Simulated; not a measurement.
# Ni5La, r2SCAN: a self-consistent calculation at fixed positions

Program: an electronic-structure code (development build), plane waves with its own PAW datasets. The cell matches entry 1537851 of the Crystallography Open Database, at 0.984 times its volume per atom.

## Input

Lengths are in Å, energies in eV and positions fractional. Keys for the starting density, mixing and convergence are left out.

```yaml
crystal:
  lattice:
    - [4.98447426, 0.0, 0.0]
    - [-2.49223713, 4.31668201, 0.0]
    - [0.0, 0.0, 3.95416394]
  atoms:
    - { symbol: Ni, position: [0.3333, 0.6667, 0.0] }
    - { symbol: Ni, position: [0.6666, 0.3333, 0.0] }
    - { symbol: Ni, position: [0.5, 0.0, 0.5] }
    - { symbol: Ni, position: [0.5, 0.5, 0.5] }
    - { symbol: Ni, position: [0.0, 0.5, 0.5] }
    - { symbol: La, position: [0.0, 0.0, 0.0] }
kpoints:
  mp_grid: { grid: [4, 4, 5], shift: [0.0, 0.0, 0.5] }
magnetization:
  spin_polarized: false
scf:
  occupations: { method: fermi_dirac }
  lower_state_search: "off"
hamiltonian:
  pseudopotentials: { kind: paw }
  xc: r2scan
basis:
  ecutwfc: 500
```

## Result

- Free energy: -35492.5232 eV per cell, -5915.4205 eV per atom (its zero depends on the PAW datasets)
- Energy extrapolated to zero smearing: -35492.4111 eV per cell
- Valence electrons: 101
- k-points at the start of the run: 21
- Spin: not polarised

Electrons near each atom are the smooth valence density's integral over a sphere (radii in Å: Ni 1.38, La 1.40). The spheres may overlap, only waves up to 11 Å⁻¹ are summed, and the values aren't ionic charges.

| Atom | Electrons |
|---|---|
| Ni 1 | 17.89 |
| Ni 2 | 17.89 |
| Ni 3 | 17.89 |
| Ni 4 | 17.89 |
| Ni 5 | 17.89 |
| La 6 | 8.36 |

Long-wave Fourier components of the smooth valence density, as its integral over the cell times exp(-iG·r), in electrons:

| h k l | d, Å | Re | Im |
|---|---|---|---|
| 0 1 0 | 4.317 | -24.8 | 0.00 |
| 1 0 0 | 4.317 | -24.8 | 0.00 |
| 1 -1 0 | 4.317 | -24.8 | 0.00 |
| 0 0 1 | 3.954 | -9.22 | 0.00 |
| 0 1 1 | 2.916 | 3.82 | 0.00 |
| 0 1 -1 | 2.916 | 3.82 | 0.00 |
| 1 0 1 | 2.916 | 3.81 | 0.00 |
| 1 0 -1 | 2.916 | 3.81 | 0.00 |
| 1 -1 1 | 2.916 | 3.81 | 0.00 |
| 1 -1 -1 | 2.916 | 3.81 | 0.00 |
| 1 1 0 | 2.492 | 14.9 | 0.01 |
| 1 -2 0 | 2.492 | 14.9 | 0.01 |
| 2 -1 0 | 2.492 | 14.9 | 0.02 |
| 0 2 0 | 2.158 | 24.0 | 0.00 |

This state isn't known to be the ground state.
